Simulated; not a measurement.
# Tl2H4Eu, r2SCAN: a self-consistent calculation at fixed positions

Program: an electronic-structure code (development build), plane waves with its own PAW datasets. The cell is a known structure type with other elements put in, at an estimated volume. It was generated, and needn't be a real material.

## Input

Lengths are in Å, energies in eV and positions fractional. Keys for the starting density, mixing and convergence are left out.

```yaml
crystal:
  lattice:
    - [0.0, 4.24660062, 0.0]
    - [4.24660062, 0.0, 0.0]
    - [2.12330031, 2.12330031, -7.00090478]
  atoms:
    - { symbol: Tl, position: [0.3496, 0.3496, 0.3008] }
    - { symbol: Tl, position: [0.6504, 0.6504, 0.6992] }
    - { symbol: H, position: [0.1548, 0.1548, 0.6904] }
    - { symbol: H, position: [0.8452, 0.8452, 0.3096] }
    - { symbol: Eu, position: [0.0, 0.0, 0.0] }
    - { symbol: H, position: [0.5, 0.0, 0.0] }
    - { symbol: H, position: [0.0, 0.5, 0.0] }
kpoints:
  mp_grid: { grid: [5, 5, 3], shift: [0.5, 0.5, 0.5] }
magnetization:
  spin_polarized: true
scf:
  occupations: { method: fermi_dirac }
hamiltonian:
  pseudopotentials: { kind: paw }
  xc: r2scan
basis:
  ecutwfc: 500
```

## Result

- Free energy: -31760.6367 eV per cell, -4537.2338 eV per atom (its zero depends on the PAW datasets)
- Energy extrapolated to zero smearing: -31760.5843 eV per cell
- Valence electrons: 47
- k-points at the start of the run: 24
- Spin: collinear
- Total spin moment of the cell: about 6.7 μB

Electrons near each atom are the smooth valence density's integral over a sphere (radii in Å: Tl 1.40, H 0.66, Eu 1.40). The spheres may overlap, only waves up to 11 Å⁻¹ are summed, and the values aren't ionic charges. The spin moments are the program's own, from other spheres that don't overlap.

| Atom | Electrons | Spin moment, μB |
|---|---|---|
| Tl 1 | 11.14 | 0.01 |
| Tl 2 | 11.14 | 0.01 |
| H 3 | 0.61 | -0.01 |
| H 4 | 0.61 | -0.01 |
| Eu 5 | 14.87 | 6.25 |
| H 6 | 0.69 | -0.01 |
| H 7 | 0.69 | -0.01 |

Long-wave Fourier components of the smooth valence density, as its integral over the cell times exp(-iG·r), in electrons:

| h k l | d, Å | Re | Im |
|---|---|---|---|
| 0 0 1 | 7.001 | 9.07 | 0.00 |
| 0 1 0 | 4.064 | 2.61 | 0.00 |
| 0 1 1 | 4.064 | 2.61 | 0.00 |
| 1 0 0 | 4.064 | 2.61 | 0.00 |
| 1 0 1 | 4.064 | 2.61 | 0.00 |
| 0 0 2 | 3.501 | -1.46 | 0.00 |
| 0 1 2 | 3.141 | 22.3 | 0.00 |
| 0 1 -1 | 3.141 | 22.3 | 0.00 |
| 1 0 2 | 3.141 | 22.3 | 0.00 |
| 1 0 -1 | 3.141 | 22.3 | 0.00 |
| 1 1 1 | 3.003 | 23.5 | 0.00 |
| 1 -1 0 | 3.003 | 23.5 | 0.00 |
| 1 1 0 | 2.760 | 2.98 | 0.00 |
| 1 1 2 | 2.760 | 2.98 | 0.00 |

This state isn't known to be the ground state.
